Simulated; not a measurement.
# Pd4Cs2Hf4, a composed functional: a self-consistent calculation at fixed positions

Program: an electronic-structure code (development build), plane waves with its own PAW datasets. The cell is a known structure type with other elements put in, at an estimated volume. It was generated, and needn't be a real material.

## Input

Lengths are in Å, energies in eV and positions fractional. Keys for the starting density, mixing and convergence are left out.

```yaml
crystal:
  lattice:
    - [7.833138, 0.0, 0.0]
    - [0.0, 7.833138, 0.0]
    - [0.0, 0.0, 3.87534]
  atoms:
    - { symbol: Pd, position: [0.3767, 0.8767, 0.0] }
    - { symbol: Pd, position: [0.1233, 0.3767, 0.0] }
    - { symbol: Pd, position: [0.6233, 0.1233, 0.0] }
    - { symbol: Pd, position: [0.8767, 0.6233, 0.0] }
    - { symbol: Cs, position: [0.0, 0.0, 0.0] }
    - { symbol: Cs, position: [0.5, 0.5, 0.0] }
    - { symbol: Hf, position: [0.1778, 0.6778, 0.5] }
    - { symbol: Hf, position: [0.3222, 0.1778, 0.5] }
    - { symbol: Hf, position: [0.8222, 0.3222, 0.5] }
    - { symbol: Hf, position: [0.6778, 0.8222, 0.5] }
kpoints:
  mp_grid: { grid: [3, 3, 5], shift: [0.0, 0.0, 0.0] }
magnetization:
  spin_polarized: false
scf:
  occupations: { method: methfessel_paxton, width: 0.0303 }
  lower_state_search: "off"
hamiltonian:
  pseudopotentials: { kind: paw }
  xc: { exchange: rpw86, correlation: none }
basis:
  ecutwfc: 420
```

## Result

- Free energy: -101787.3572 eV per cell, -10178.7357 eV per atom (its zero depends on the PAW datasets)
- Energy extrapolated to zero smearing: -101787.3572 eV per cell
- Valence electrons: 194
- k-points at the start of the run: 9
- Spin: not polarised

Electrons near each atom are the smooth valence density's integral over a sphere (radii in Å: Pd 1.40, Cs 1.40, Hf 1.40). The spheres may overlap, only waves up to 11 Å⁻¹ are summed, and the values aren't ionic charges.

| Atom | Electrons |
|---|---|
| Pd 1 | 17.32 |
| Pd 2 | 17.32 |
| Pd 3 | 17.32 |
| Pd 4 | 17.32 |
| Cs 5 | 6.82 |
| Cs 6 | 6.82 |
| Hf 7 | 23.74 |
| Hf 8 | 23.74 |
| Hf 9 | 23.74 |
| Hf 10 | 23.74 |

Long-wave Fourier components of the smooth valence density, as its integral over the cell times exp(-iG·r), in electrons:

| h k l | d, Å | Re | Im |
|---|---|---|---|
| 1 1 0 | 5.539 | -37.0 | 0.00 |
| 1 -1 0 | 5.539 | -37.0 | 0.00 |
| 0 2 0 | 3.917 | -39.2 | 0.00 |
| 2 0 0 | 3.917 | -39.2 | 0.00 |
| 0 0 1 | 3.875 | -15.6 | 0.00 |
| 1 2 0 | 3.503 | -17.2 | 0.00 |
| 1 -2 0 | 3.503 | 17.2 | 0.00 |
| 2 1 0 | 3.503 | 17.2 | 0.00 |
| 2 -1 0 | 3.503 | -17.2 | 0.00 |
| 1 1 1 | 3.175 | -4.47 | 0.00 |
| 1 1 -1 | 3.175 | -4.47 | 0.00 |
| 1 -1 1 | 3.175 | -4.47 | 0.00 |
| 1 -1 -1 | 3.175 | -4.47 | 0.00 |
| 2 2 0 | 2.769 | 29.6 | 0.00 |

This state isn't known to be the ground state.
